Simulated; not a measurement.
# Cl4Ni2O8, PBE: a self-consistent calculation at fixed positions

Program: an electronic-structure code (development build), plane waves with its own PAW datasets. The cell is a known structure type with other elements put in, at an estimated volume. It was generated, and needn't be a real material.

## Input

Lengths are in Å, energies in eV and positions fractional. Keys for the starting density, mixing and convergence are left out.

```yaml
crystal:
  lattice:
    - [-5.328243, 0.0, 0.0]
    - [0.0, -5.36229, 0.0]
    - [2.664122, 0.0, 6.126924]
  atoms:
    - { symbol: Cl, position: [0.3657, 0.012, 0.7314] }
    - { symbol: Cl, position: [0.8657, 0.488, 0.7314] }
    - { symbol: Cl, position: [0.6343, 0.988, 0.2686] }
    - { symbol: Cl, position: [0.1343, 0.512, 0.2686] }
    - { symbol: Ni, position: [0.0, 0.0, 0.0] }
    - { symbol: Ni, position: [0.5, 0.5, 0.0] }
    - { symbol: O, position: [0.734, 0.75, 0.968] }
    - { symbol: O, position: [0.766, 0.25, 0.032] }
    - { symbol: O, position: [0.266, 0.25, 0.032] }
    - { symbol: O, position: [0.234, 0.75, 0.968] }
    - { symbol: O, position: [0.179, 0.947, 0.358] }
    - { symbol: O, position: [0.679, 0.553, 0.358] }
    - { symbol: O, position: [0.821, 0.053, 0.642] }
    - { symbol: O, position: [0.321, 0.447, 0.642] }
kpoints:
  mp_grid: { grid: [4, 4, 3], shift: [0.5, 0.0, 0.0] }
magnetization:
  spin_polarized: false
scf:
  occupations: { method: gaussian, width: 0.0308 }
  lower_state_search: "off"
hamiltonian:
  pseudopotentials: { kind: paw }
  xc: pbe
basis:
  ecutwfc: 420
```

## Result

- Free energy: -20505.9295 eV per cell, -1464.7093 eV per atom (its zero depends on the PAW datasets)
- Energy extrapolated to zero smearing: -20505.9247 eV per cell
- Valence electrons: 112
- k-points at the start of the run: 18
- Spin: not polarised

Electrons near each atom are the smooth valence density's integral over a sphere (radii in Å: Cl 1.28, Ni 1.38, O 0.95). The spheres may overlap, only waves up to 11 Å⁻¹ are summed, and the values aren't ionic charges.

| Atom | Electrons |
|---|---|
| Cl 1 | 5.82 |
| Cl 2 | 5.82 |
| Cl 3 | 5.82 |
| Cl 4 | 5.82 |
| Ni 5 | 18.18 |
| Ni 6 | 18.18 |
| O 7 | 5.47 |
| O 8 | 5.47 |
| O 9 | 5.47 |
| O 10 | 5.47 |
| O 11 | 5.24 |
| O 12 | 5.24 |
| O 13 | 5.24 |
| O 14 | 5.24 |

Long-wave Fourier components of the smooth valence density, as its integral over the cell times exp(-iG·r), in electrons:

| h k l | d, Å | Re | Im |
|---|---|---|---|
| 0 0 1 | 6.127 | 38.0 | 0.00 |
| 0 1 1 | 4.035 | 2.46 | 0.00 |
| 0 1 -1 | 4.035 | -2.46 | 0.00 |
| 1 1 0 | 3.612 | 25.7 | 0.00 |
| 1 1 -1 | 3.612 | 25.7 | 0.00 |
| 1 -1 0 | 3.612 | 25.7 | 0.00 |
| 1 -1 -1 | 3.612 | 25.7 | 0.00 |
| 0 0 2 | 3.063 | 26.0 | 0.00 |
| 1 1 1 | 2.774 | 20.4 | 0.00 |
| 1 1 -2 | 2.774 | 20.4 | 0.00 |
| 1 -1 1 | 2.774 | 20.4 | 0.00 |
| 1 -1 -2 | 2.774 | 20.4 | 0.00 |
| 0 2 0 | 2.681 | 32.8 | 0.00 |
| 2 0 -1 | 2.664 | 35.7 | 0.00 |

This state isn't known to be the ground state.
